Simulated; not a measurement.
# N8Zn4Ge4, r2SCAN: a self-consistent calculation at fixed positions

Program: an electronic-structure code (development build), plane waves with its own PAW datasets. The cell is strained, with displaced atoms. It was generated, and needn't be a real material.

## Input

Lengths are in Å, energies in eV and positions fractional. Keys for the starting density, mixing and convergence are left out.

```yaml
crystal:
  lattice:
    - [5.416703, 2.7e-05, 4.7e-05]
    - [3.2e-05, 6.396281, 7.3e-05]
    - [4.5e-05, 5.9e-05, 5.158413]
  atoms:
    - { symbol: "N", position: [0.072472, 0.114573, 0.393898] }
    - { symbol: "N", position: [0.909892, 0.879918, 0.862775] }
    - { symbol: "N", position: [0.406017, 0.60624, 0.867456] }
    - { symbol: "N", position: [0.555046, 0.374897, 0.355945] }
    - { symbol: Zn, position: [0.080032, 0.621443, 0.994744] }
    - { symbol: Zn, position: [0.910929, 0.369794, 0.506896] }
    - { symbol: Zn, position: [0.414967, 0.122005, 0.499652] }
    - { symbol: Zn, position: [0.596756, 0.884738, 0.003488] }
    - { symbol: Ge, position: [0.080265, 0.129724, 0.016257] }
    - { symbol: Ge, position: [0.899328, 0.882096, 0.475407] }
    - { symbol: Ge, position: [0.429226, 0.627972, 0.479789] }
    - { symbol: Ge, position: [0.580264, 0.386812, 0.995235] }
    - { symbol: "N", position: [0.095552, 0.628991, 0.374253] }
    - { symbol: "N", position: [0.887511, 0.373512, 0.887916] }
    - { symbol: "N", position: [0.393733, 0.140138, 0.904516] }
    - { symbol: "N", position: [0.601862, 0.871961, 0.36657] }
kpoints:
  mp_grid: { grid: [4, 3, 4], shift: [0.5, 0.5, 0.0] }
magnetization:
  spin_polarized: false
scf:
  occupations: { method: fermi_dirac }
  lower_state_search: "off"
hamiltonian:
  pseudopotentials: { kind: paw }
  xc: r2scan
basis:
  ecutwfc: 500
```

## Result

- Free energy: -33595.9303 eV per cell, -2099.7456 eV per atom (its zero depends on the PAW datasets)
- Energy extrapolated to zero smearing: -33595.9303 eV per cell
- Valence electrons: 144
- k-points at the start of the run: 24
- Spin: not polarised

Electrons near each atom are the smooth valence density's integral over a sphere (radii in Å: N 1.02, Zn 1.40, Ge 1.40). The spheres may overlap, only waves up to 11 Å⁻¹ are summed, and the values aren't ionic charges.

| Atom | Electrons |
|---|---|
| N 1 | 5.12 |
| N 2 | 4.99 |
| N 3 | 5.06 |
| N 4 | 5.10 |
| Zn 5 | 12.28 |
| Zn 6 | 11.99 |
| Zn 7 | 12.07 |
| Zn 8 | 12.28 |
| Ge 9 | 13.86 |
| Ge 10 | 14.31 |
| Ge 11 | 13.91 |
| Ge 12 | 14.50 |
| N 13 | 4.98 |
| N 14 | 5.13 |
| N 15 | 5.08 |
| N 16 | 5.25 |

Long-wave Fourier components of the smooth valence density, as the integral over the cell of the density times exp(-iG·r), in electrons:

| h k l | d, Å | Re | Im |
|---|---|---|---|
| 0 1 0 | 6.396 | -0.03 | -1.05 |
| 1 0 0 | 5.417 | -0.82 | 2.79 |
| 0 0 1 | 5.158 | 0.86 | -4.23 |
| 1 1 0 | 4.134 | 3.64 | 1.24 |
| 1 -1 0 | 4.134 | 7.49 | 2.29 |
| 0 1 1 | 4.015 | -0.42 | -7.09 |
| 0 1 -1 | 4.015 | -3.91 | -2.71 |
| 1 0 1 | 3.736 | 0.26 | -0.07 |
| 1 0 -1 | 3.736 | 0.97 | -1.18 |
| 1 1 1 | 3.226 | 0.22 | -0.78 |
| 1 -1 -1 | 3.226 | -2.08 | -0.86 |
| 1 -1 1 | 3.226 | 1.21 | -6.29 |
| 1 1 -1 | 3.226 | -1.32 | 0.30 |
| 0 2 0 | 3.198 | 3.09 | 0.04 |

This state isn't known to be the ground state.
